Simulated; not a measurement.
# Ni4Te4, RPBE with spin-orbit coupling: a self-consistent calculation at fixed positions

Program: an electronic-structure code (development build), plane waves with its own PAW datasets. The cell is a known structure type with other elements put in, at an estimated volume. It was generated, and needn't be a real material.

## Input

Lengths are in Å, energies in eV and positions fractional. Keys for the starting density, mixing and convergence are left out.

```yaml
crystal:
  lattice:
    - [4.159602, 0.0, 5.426667]
    - [-2.079801, 3.602325, 0.0]
    - [4.159602, 0.0, -5.426667]
  atoms:
    - { symbol: Ni, position: [0.0, 0.0, 0.0], spin: 2, spin_axis: [0.60835, 0.0, -0.79367] }
    - { symbol: Ni, position: [0.5, 0.0, 0.5], spin: 2, spin_axis: [0.60835, 0.0, -0.79367] }
    - { symbol: Ni, position: [0.25, 0.0, 0.75], spin: 2, spin_axis: [0.60835, 0.0, -0.79367] }
    - { symbol: Ni, position: [0.75, 0.0, 0.25], spin: 2, spin_axis: [0.60835, 0.0, -0.79367] }
    - { symbol: Te, position: [0.29165, 0.6667, 0.04165] }
    - { symbol: Te, position: [0.79165, 0.6667, 0.54165] }
    - { symbol: Te, position: [0.2083, 0.3333, 0.4583] }
    - { symbol: Te, position: [0.7083, 0.3333, 0.9583] }
kpoints:
  mp_grid: { grid: [3, 5, 3], shift: [0.5, 0.0, 0.5] }
magnetization:
  noncollinear: true
  spin_orbit: true
scf:
  occupations: { method: fermi_dirac }
hamiltonian:
  pseudopotentials: { kind: paw_fr }
  xc: rpbe
basis:
  ecutwfc: 420
```

## Result

- Free energy: -51347.3578 eV per cell, -6418.4197 eV per atom (its zero depends on the PAW datasets)
- Energy extrapolated to zero smearing: -51347.2528 eV per cell
- Valence electrons: 136
- k-points at the start of the run: 45
- Spin: spinor wavefunctions, with every site's spin moment under 0.01 μB

Electrons near each atom are the smooth valence density's integral over a sphere (radii in Å: Ni 1.38, Te 1.40). The spheres may overlap, only waves up to 11 Å⁻¹ are summed, and the values aren't ionic charges.

| Atom | Electrons |
|---|---|
| Ni 1 | 17.49 |
| Ni 2 | 17.49 |
| Ni 3 | 17.49 |
| Ni 4 | 17.49 |
| Te 5 | 14.06 |
| Te 6 | 14.06 |
| Te 7 | 14.06 |
| Te 8 | 14.06 |

Long-wave Fourier components of the smooth valence density, as its integral over the cell times exp(-iG·r), in electrons:

| h k l | d, Å | Re | Im |
|---|---|---|---|
| 0 1 0 | 3.602 | 37.3 | 0.00 |
| 1 0 1 | 3.602 | 37.3 | -0.01 |
| 1 -1 1 | 3.602 | 37.3 | -0.01 |
| 1 1 -1 | 3.001 | 32.4 | 0.00 |
| 1 -1 -1 | 3.001 | -32.4 | 0.00 |
| 0 0 2 | 3.001 | 32.4 | 0.01 |
| 0 1 -2 | 3.001 | -32.4 | 0.01 |
| 2 0 0 | 3.001 | -32.4 | -0.01 |
| 2 -1 0 | 3.001 | 32.4 | 0.01 |
| 2 0 -2 | 2.713 | 17.6 | 0.00 |
| 2 1 -2 | 2.167 | 57.9 | 0.00 |
| 2 -1 -2 | 2.167 | 57.9 | 0.00 |
| 1 0 -3 | 2.167 | 57.9 | 0.00 |
| 1 1 -3 | 2.167 | 57.9 | 0.00 |

This state isn't known to be the ground state.
